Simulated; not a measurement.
# Ge2Br2O4H4, r2SCAN: a self-consistent calculation at fixed positions

Program: an electronic-structure code (development build), plane waves with its own PAW datasets. The cell is a known structure type with other elements put in, at an estimated volume. It was generated, and needn't be a real material.

## Input

Lengths are in Å, energies in eV and positions fractional. Keys for the starting density, mixing and convergence are left out.

```yaml
crystal:
  lattice:
    - [6.222801, 0.0, 0.0]
    - [0.0, 3.599131, 0.0]
    - [-1.850642, 0.0, 6.33816]
  atoms:
    - { symbol: Ge, position: [0.28392, 0.25, 0.11139] }
    - { symbol: Ge, position: [0.71608, 0.75, 0.88861] }
    - { symbol: Br, position: [0.2312, 0.75, 0.4264] }
    - { symbol: Br, position: [0.7688, 0.25, 0.5736] }
    - { symbol: O, position: [0.1063, 0.75, 0.9087] }
    - { symbol: O, position: [0.8937, 0.25, 0.0913] }
    - { symbol: H, position: [0.1304, 0.75, 0.7686] }
    - { symbol: H, position: [0.8696, 0.25, 0.2314] }
    - { symbol: O, position: [0.5479, 0.75, 0.1612] }
    - { symbol: O, position: [0.4521, 0.25, 0.8388] }
    - { symbol: H, position: [0.6557, 0.75, 0.301] }
    - { symbol: H, position: [0.3443, 0.25, 0.699] }
kpoints:
  mp_grid: { grid: [3, 5, 3], shift: [0.0, 0.0, 0.0] }
magnetization:
  spin_polarized: false
scf:
  occupations: { method: tetrahedron }
  lower_state_search: "off"
hamiltonian:
  pseudopotentials: { kind: paw }
  xc: r2scan
basis:
  ecutwfc: 500
```

## Result

- Free energy: -16527.1344 eV per cell, -1377.2612 eV per atom (its zero depends on the PAW datasets)
- Valence electrons: 70
- k-points at the start of the run: 15
- Spin: not polarised

Electrons near each atom are the smooth valence density's integral over a sphere (radii in Å: Ge 1.40, Br 1.40, O 0.95, H 0.66). The spheres may overlap, only waves up to 11 Å⁻¹ are summed, and the values aren't ionic charges.

| Atom | Electrons |
|---|---|
| Ge 1 | 12.33 |
| Ge 2 | 12.33 |
| Br 3 | 6.07 |
| Br 4 | 6.07 |
| O 5 | 5.76 |
| O 6 | 5.76 |
| H 7 | 1.03 |
| H 8 | 1.03 |
| O 9 | 5.75 |
| O 10 | 5.75 |
| H 11 | 1.03 |
| H 12 | 1.03 |

Long-wave Fourier components of the smooth valence density, as its integral over the cell times exp(-iG·r), in electrons:

| h k l | d, Å | Re | Im |
|---|---|---|---|
| 0 0 1 | 6.338 | 23.9 | 0.00 |
| 1 0 0 | 5.973 | -5.59 | 0.00 |
| 1 0 -1 | 5.122 | 7.97 | 0.00 |
| 1 0 1 | 3.843 | -11.7 | 0.00 |
| 1 0 -2 | 3.195 | 12.7 | 0.00 |
| 0 0 2 | 3.169 | 4.90 | 0.00 |
| 0 1 1 | 3.130 | -6.98 | 0.00 |
| 0 1 -1 | 3.130 | 6.98 | 0.00 |
| 1 1 0 | 3.083 | -9.98 | 0.00 |
| 1 -1 0 | 3.083 | 9.98 | 0.00 |
| 2 0 -1 | 3.052 | -7.40 | 0.00 |
| 2 0 0 | 2.987 | -13.7 | 0.00 |
| 1 1 -1 | 2.945 | -6.11 | 0.00 |
| 1 -1 -1 | 2.945 | 6.11 | 0.00 |

This state isn't known to be the ground state.
